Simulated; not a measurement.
# In4As4Ca2, r2SCAN: a self-consistent calculation at fixed positions

Program: an electronic-structure code (development build), plane waves with its own PAW datasets. The cell is strained, with displaced atoms. It was generated, and needn't be a real material.

## Input

Lengths are in Å, energies in eV and positions fractional. Keys for the starting density, mixing and convergence are left out.

```yaml
crystal:
  lattice:
    - [4.059626, -0.069351, 0.032319]
    - [-2.089872, 3.574632, -0.108922]
    - [0.138103, -0.457715, 17.718543]
  atoms:
    - { symbol: In, position: [0.361002, 0.677669, 0.167115] }
    - { symbol: In, position: [0.689781, 0.341819, 0.66841] }
    - { symbol: In, position: [0.373336, 0.68996, 0.331499] }
    - { symbol: In, position: [0.678691, 0.345285, 0.829181] }
    - { symbol: As, position: [0.338959, 0.672291, 0.610171] }
    - { symbol: As, position: [0.652558, 0.317175, 0.104301] }
    - { symbol: As, position: [0.337953, 0.655655, 0.89361] }
    - { symbol: As, position: [0.635888, 0.307437, 0.393736] }
    - { symbol: Ca, position: [0.010526, 0.98961, 0.99786] }
    - { symbol: Ca, position: [0.968295, 0.942654, 0.49652] }
kpoints:
  mp_grid: { grid: [5, 5, 1], shift: [0.5, 0.5, 0.0] }
magnetization:
  spin_polarized: false
scf:
  occupations: { method: gaussian, width: 0.2286 }
  lower_state_search: "off"
hamiltonian:
  pseudopotentials: { kind: paw }
  xc: r2scan
basis:
  ecutwfc: 500
```

## Result

- Free energy: -45555.6937 eV per cell, -4555.5694 eV per atom (its zero depends on the PAW datasets)
- Energy extrapolated to zero smearing: -45555.6931 eV per cell
- Valence electrons: 132
- k-points at the start of the run: 13
- Spin: not polarised

Electrons near each atom are the smooth valence density's integral over a sphere (radii in Å: In 1.40, As 1.40, Ca 1.40). The spheres may overlap, only waves up to 11 Å⁻¹ are summed, and the values aren't ionic charges.

| Atom | Electrons |
|---|---|
| In 1 | 11.53 |
| In 2 | 11.59 |
| In 3 | 11.57 |
| In 4 | 11.55 |
| As 5 | 14.33 |
| As 6 | 14.31 |
| As 7 | 14.32 |
| As 8 | 14.36 |
| Ca 9 | 8.44 |
| Ca 10 | 8.43 |

Long-wave Fourier components of the smooth valence density, as its integral over the cell times exp(-iG·r), in electrons:

| h k l | d, Å | Re | Im |
|---|---|---|---|
| 0 0 1 | 17.699 | 0.27 | 0.50 |
| 0 0 2 | 8.850 | 5.94 | 0.28 |
| 0 0 3 | 5.900 | 1.33 | -1.60 |
| 0 0 4 | 4.425 | -47.3 | 1.16 |
| 1 -1 0 | 3.571 | -25.3 | -0.21 |
| 0 0 5 | 3.540 | -0.21 | -1.77 |
| 0 1 0 | 3.535 | -24.5 | 2.49 |
| 1 -1 1 | 3.527 | 2.46 | -0.93 |
| 0 1 -1 | 3.501 | -2.67 | 2.37 |
| 1 -1 -1 | 3.474 | -1.06 | 2.54 |
| 1 0 0 | 3.469 | -31.4 | 2.34 |
| 0 1 1 | 3.433 | 0.02 | -6.15 |
| 1 0 -1 | 3.413 | 2.61 | -6.50 |
| 1 0 1 | 3.396 | -1.16 | 3.19 |

This state isn't known to be the ground state.
